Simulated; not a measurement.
# Ta8As6, PBEsol: a self-consistent calculation at fixed positions

Program: an electronic-structure code (development build), plane waves with its own PAW datasets. The cell is a known structure type with other elements put in, at an estimated volume. It was generated, and needn't be a real material.

## Input

Lengths are in Å, energies in eV and positions fractional. Keys for the starting density, mixing and convergence are left out.

```yaml
crystal:
  lattice:
    - [-4.007419, 4.007419, 4.007419]
    - [4.007419, -4.007419, 4.007419]
    - [4.007419, 4.007419, -4.007419]
  atoms:
    - { symbol: Ta, position: [0.148, 0.148, 0.148] }
    - { symbol: Ta, position: [0.852, 0.5, 0.0] }
    - { symbol: Ta, position: [0.5, 0.0, 0.352] }
    - { symbol: Ta, position: [0.0, 0.852, 0.5] }
    - { symbol: Ta, position: [0.352, 0.5, 0.0] }
    - { symbol: Ta, position: [0.648, 0.648, 0.648] }
    - { symbol: Ta, position: [0.0, 0.352, 0.5] }
    - { symbol: Ta, position: [0.5, 0.0, 0.852] }
    - { symbol: As, position: [0.25, 0.625, 0.375] }
    - { symbol: As, position: [0.375, 0.25, 0.625] }
    - { symbol: As, position: [0.75, 0.875, 0.125] }
    - { symbol: As, position: [0.125, 0.75, 0.875] }
    - { symbol: As, position: [0.625, 0.375, 0.25] }
    - { symbol: As, position: [0.875, 0.125, 0.75] }
kpoints:
  mp_grid: { grid: [3, 3, 3], shift: [0.5, 0.5, 0.5] }
magnetization:
  spin_polarized: false
scf:
  occupations: { method: fermi_dirac }
  lower_state_search: "off"
hamiltonian:
  pseudopotentials: { kind: paw }
  xc: pbesol
basis:
  ecutwfc: 420
```

## Result

- Free energy: -107333.3356 eV per cell, -7666.6668 eV per atom (its zero depends on the PAW datasets)
- Energy extrapolated to zero smearing: -107333.2028 eV per cell
- Valence electrons: 194
- k-points at the start of the run: 4
- Spin: not polarised

Electrons near each atom are the smooth valence density's integral over a sphere (radii in Å: Ta 1.40, As 1.40). The spheres may overlap, only waves up to 11 Å⁻¹ are summed, and the values aren't ionic charges.

| Atom | Electrons |
|---|---|
| Ta 1 | 11.14 |
| Ta 2 | 11.14 |
| Ta 3 | 11.14 |
| Ta 4 | 11.14 |
| Ta 5 | 11.14 |
| Ta 6 | 11.14 |
| Ta 7 | 11.14 |
| Ta 8 | 11.14 |
| As 9 | 14.40 |
| As 10 | 14.40 |
| As 11 | 14.40 |
| As 12 | 14.40 |
| As 13 | 14.40 |
| As 14 | 14.40 |

Long-wave Fourier components of the smooth valence density, as its integral over the cell times exp(-iG·r), in electrons:

| h k l | d, Å | Re | Im |
|---|---|---|---|
| 0 1 1 | 3.272 | 2.64 | 16.1 |
| 0 1 -2 | 3.272 | 2.64 | 16.1 |
| 0 2 -1 | 3.272 | -2.64 | 16.1 |
| 1 0 1 | 3.272 | 2.64 | 16.1 |
| 1 0 -2 | 3.272 | -2.64 | -16.1 |
| 1 1 0 | 3.272 | 2.64 | 16.1 |
| 1 1 -2 | 3.272 | -2.64 | -16.1 |
| 1 -2 0 | 3.272 | 2.64 | 16.1 |
| 1 -2 1 | 3.272 | -2.64 | -16.1 |
| 2 0 -1 | 3.272 | 2.64 | -16.1 |
| 2 -1 0 | 3.272 | -2.64 | 16.1 |
| 2 -1 -1 | 3.272 | -2.64 | 16.1 |
| 0 0 2 | 2.834 | -2.14 | 0.00 |
| 0 2 0 | 2.834 | -2.14 | 0.00 |

This state isn't known to be the ground state.
